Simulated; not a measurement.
# Cl2H2Ca2, r2SCAN: a self-consistent calculation at fixed positions

Program: an electronic-structure code (development build), plane waves with its own PAW datasets. The cell is strained, with displaced atoms. It was generated, and needn't be a real material.

## Input

Lengths are in Å, energies in eV and positions fractional. Keys for the starting density, mixing and convergence are left out.

```yaml
crystal:
  lattice:
    - [3.818953, -0.087476, -0.001099]
    - [-0.087476, 3.761325, 0.080198]
    - [-0.001954, 0.142642, 6.764896]
  atoms:
    - { symbol: Cl, position: [0.256508, 0.266138, 0.664939] }
    - { symbol: Cl, position: [0.742215, 0.723687, 0.365915] }
    - { symbol: H, position: [0.730508, 0.251972, 0.007784] }
    - { symbol: H, position: [0.280712, 0.752112, 0.001059] }
    - { symbol: Ca, position: [0.256022, 0.28994, 0.193297] }
    - { symbol: Ca, position: [0.729096, 0.747592, 0.809751] }
kpoints:
  mp_grid: { grid: [5, 5, 3], shift: [0.0, 0.0, 0.0] }
magnetization:
  spin_polarized: false
scf:
  occupations: { method: cold, width: 0.0698 }
  lower_state_search: "off"
hamiltonian:
  pseudopotentials: { kind: paw }
  xc: r2scan
basis:
  ecutwfc: 500
```

## Result

- Free energy: -5852.4819 eV per cell, -975.4137 eV per atom (its zero depends on the PAW datasets)
- Energy extrapolated to zero smearing: -5852.4819 eV per cell
- Valence electrons: 36
- k-points at the start of the run: 38
- Spin: not polarised

Electrons near each atom are the smooth valence density's integral over a sphere (radii in Å: Cl 1.28, H 0.66, Ca 1.40). The spheres may overlap, only waves up to 11 Å⁻¹ are summed, and the values aren't ionic charges.

| Atom | Electrons |
|---|---|
| Cl 1 | 6.30 |
| Cl 2 | 6.29 |
| H 3 | 0.69 |
| H 4 | 0.70 |
| Ca 5 | 8.43 |
| Ca 6 | 8.45 |

Long-wave Fourier components of the smooth valence density, as its integral over the cell times exp(-iG·r), in electrons:

| h k l | d, Å | Re | Im |
|---|---|---|---|
| 0 0 1 | 6.760 | 0.93 | 0.59 |
| 1 0 0 | 3.816 | -1.85 | -0.03 |
| 0 1 0 | 3.756 | -2.98 | 0.18 |
| 0 0 2 | 3.380 | -9.78 | 0.56 |
| 0 1 1 | 3.344 | -4.63 | 1.06 |
| 1 0 1 | 3.324 | -5.15 | -1.05 |
| 1 0 -1 | 3.322 | 4.27 | -0.02 |
| 0 1 -1 | 3.226 | 4.77 | -1.86 |
| 1 -1 0 | 2.741 | 14.8 | 1.56 |
| 1 1 0 | 2.617 | -13.7 | 0.41 |
| 0 1 2 | 2.567 | -10.4 | 1.54 |
| 1 -1 -1 | 2.567 | -1.26 | 0.32 |
| 1 0 2 | 2.531 | -10.8 | 0.79 |
| 1 0 -2 | 2.529 | 11.7 | 1.45 |

This state isn't known to be the ground state.
